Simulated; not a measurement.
# BaAlGeH, a composed functional: a self-consistent calculation at fixed positions

Program: an electronic-structure code (development build), plane waves with its own PAW datasets. The cell matches entry 4302558 of the Crystallography Open Database, at 0.973 times its volume per atom.

## Input

Lengths are in Å, energies in eV and positions fractional. Keys for the starting density, mixing and convergence are left out.

```yaml
crystal:
  lattice:
    - [2.152693, 3.728571, 0.0]
    - [-2.152693, 3.728571, 0.0]
    - [0.0, 0.0, 5.168694]
  atoms:
    - { symbol: Ba, position: [0.0, 0.0, 0.0] }
    - { symbol: Al, position: [0.66667, 0.66666, 0.5395] }
    - { symbol: Ge, position: [0.33333, 0.33334, 0.4551] }
    - { symbol: H, position: [0.66667, 0.66666, 0.8703] }
kpoints:
  mp_grid: { grid: [5, 5, 4], shift: [0.0, 0.0, 0.0] }
magnetization:
  spin_polarized: false
scf:
  occupations: { method: methfessel_paxton, width: 0.0156 }
  lower_state_search: "off"
hamiltonian:
  pseudopotentials: { kind: paw }
  xc: { exchange: r2scan, correlation: pbe }
basis:
  ecutwfc: 500
```

## Result

- Free energy: -10825.4307 eV per cell, -2706.3577 eV per atom (its zero depends on the PAW datasets)
- Energy extrapolated to zero smearing: -10825.4307 eV per cell
- Valence electrons: 28
- k-points at the start of the run: 17
- Spin: not polarised

Electrons near each atom are the smooth valence density's integral over a sphere (radii in Å: Ba 1.40, Al 1.40, Ge 1.40, H 0.66). The spheres may overlap, only waves up to 11 Å⁻¹ are summed, and the values aren't ionic charges.

| Atom | Electrons |
|---|---|
| Ba 1 | 7.40 |
| Al 2 | 2.24 |
| Ge 3 | 13.13 |
| H 4 | 0.71 |

Long-wave Fourier components of the smooth valence density, as its integral over the cell times exp(-iG·r), in electrons:

| h k l | d, Å | Re | Im |
|---|---|---|---|
| 0 0 1 | 5.169 | -6.17 | -2.31 |
| 0 1 0 | 3.729 | -1.66 | -7.93 |
| 1 0 0 | 3.729 | -1.66 | -7.93 |
| 1 1 0 | 3.729 | -1.66 | 7.93 |
| 0 1 1 | 3.024 | 5.15 | 9.19 |
| 0 1 -1 | 3.024 | 11.1 | 7.16 |
| 1 0 1 | 3.024 | 5.15 | 9.19 |
| 1 0 -1 | 3.024 | 11.1 | 7.16 |
| 1 1 1 | 3.024 | 11.1 | -7.16 |
| 1 1 -1 | 3.024 | 5.15 | -9.19 |
| 0 0 2 | 2.584 | 9.94 | 5.32 |
| 1 -1 0 | 2.153 | 9.46 | 0.00 |
| 1 2 0 | 2.153 | 9.46 | 0.00 |
| 2 1 0 | 2.153 | 9.46 | 0.00 |

This state isn't known to be the ground state.
